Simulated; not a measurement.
# YK2B2Cl6, r2SCAN: a self-consistent calculation at fixed positions

Program: an electronic-structure code (development build), plane waves with its own PAW datasets. The cell is a known structure type with other elements put in, then strained and with its atoms displaced. It was generated, and needn't be a real material.

## Input

Lengths are in Å, energies in eV and positions fractional. Keys for the starting density, mixing and convergence are left out.

```yaml
crystal:
  lattice:
    - [3.338205, 5.521787, -0.197565]
    - [-3.362941, 5.536068, 0.074258]
    - [-0.292203, -3.764639, 7.396531]
  atoms:
    - { symbol: "Y", position: [0.021182, 0.976649, 0.992916] }
    - { symbol: K, position: [0.245352, 0.17439, 0.638833] }
    - { symbol: K, position: [0.807675, 0.786114, 0.390975] }
    - { symbol: B, position: [0.3984, 0.436595, 0.234839] }
    - { symbol: B, position: [0.63343, 0.577786, 0.813033] }
    - { symbol: Cl, position: [0.245234, 0.254636, 0.199653] }
    - { symbol: Cl, position: [0.669029, 0.255922, 0.232039] }
    - { symbol: Cl, position: [0.256706, 0.691288, 0.202017] }
    - { symbol: Cl, position: [0.280851, 0.758908, 0.776166] }
    - { symbol: Cl, position: [0.74965, 0.752226, 0.80664] }
    - { symbol: Cl, position: [0.746944, 0.302824, 0.80731] }
kpoints:
  mp_grid: { grid: [4, 3, 3], shift: [0.0, 0.0, 0.0] }
magnetization:
  spin_polarized: false
scf:
  occupations: { method: fermi_dirac }
  lower_state_search: "off"
hamiltonian:
  pseudopotentials: { kind: paw }
  xc: r2scan
basis:
  ecutwfc: 500
```

## Result

- Free energy: -13761.3734 eV per cell, -1251.0339 eV per atom (its zero depends on the PAW datasets)
- Energy extrapolated to zero smearing: -13761.2912 eV per cell
- Valence electrons: 77
- k-points at the start of the run: 19
- Spin: not polarised

Electrons near each atom are the smooth valence density's integral over a sphere (radii in Å: Y 1.40, K 1.40, B 1.15, Cl 1.28). The spheres may overlap, only waves up to 11 Å⁻¹ are summed, and the values aren't ionic charges.

| Atom | Electrons |
|---|---|
| Y 1 | 9.26 |
| K 2 | 7.80 |
| K 3 | 7.80 |
| B 4 | 4.58 |
| B 5 | 4.03 |
| Cl 6 | 6.54 |
| Cl 7 | 6.62 |
| Cl 8 | 6.77 |
| Cl 9 | 6.37 |
| Cl 10 | 6.65 |
| Cl 11 | 6.69 |

Long-wave Fourier components of the smooth valence density, as its integral over the cell times exp(-iG·r), in electrons:

| h k l | d, Å | Re | Im |
|---|---|---|---|
| 0 0 1 | 7.336 | 9.45 | 1.02 |
| 0 1 0 | 5.630 | 5.14 | 2.06 |
| 1 0 0 | 5.418 | 3.49 | -1.77 |
| 1 1 -1 | 5.390 | 2.00 | -0.62 |
| 1 0 -1 | 5.242 | 9.01 | -1.92 |
| 0 1 -1 | 4.968 | 6.99 | -2.56 |
| 1 1 0 | 4.896 | 7.53 | 1.60 |
| 0 1 1 | 4.091 | -1.48 | 3.15 |
| 1 1 -2 | 3.943 | -0.48 | -2.06 |
| 1 0 1 | 3.810 | 0.87 | 0.05 |
| 0 0 2 | 3.668 | -18.3 | 2.56 |
| 1 0 -2 | 3.630 | 32.3 | 0.28 |
| 1 1 1 | 3.407 | 25.7 | -1.84 |
| 0 1 -2 | 3.397 | 23.7 | 4.39 |

This state isn't known to be the ground state.
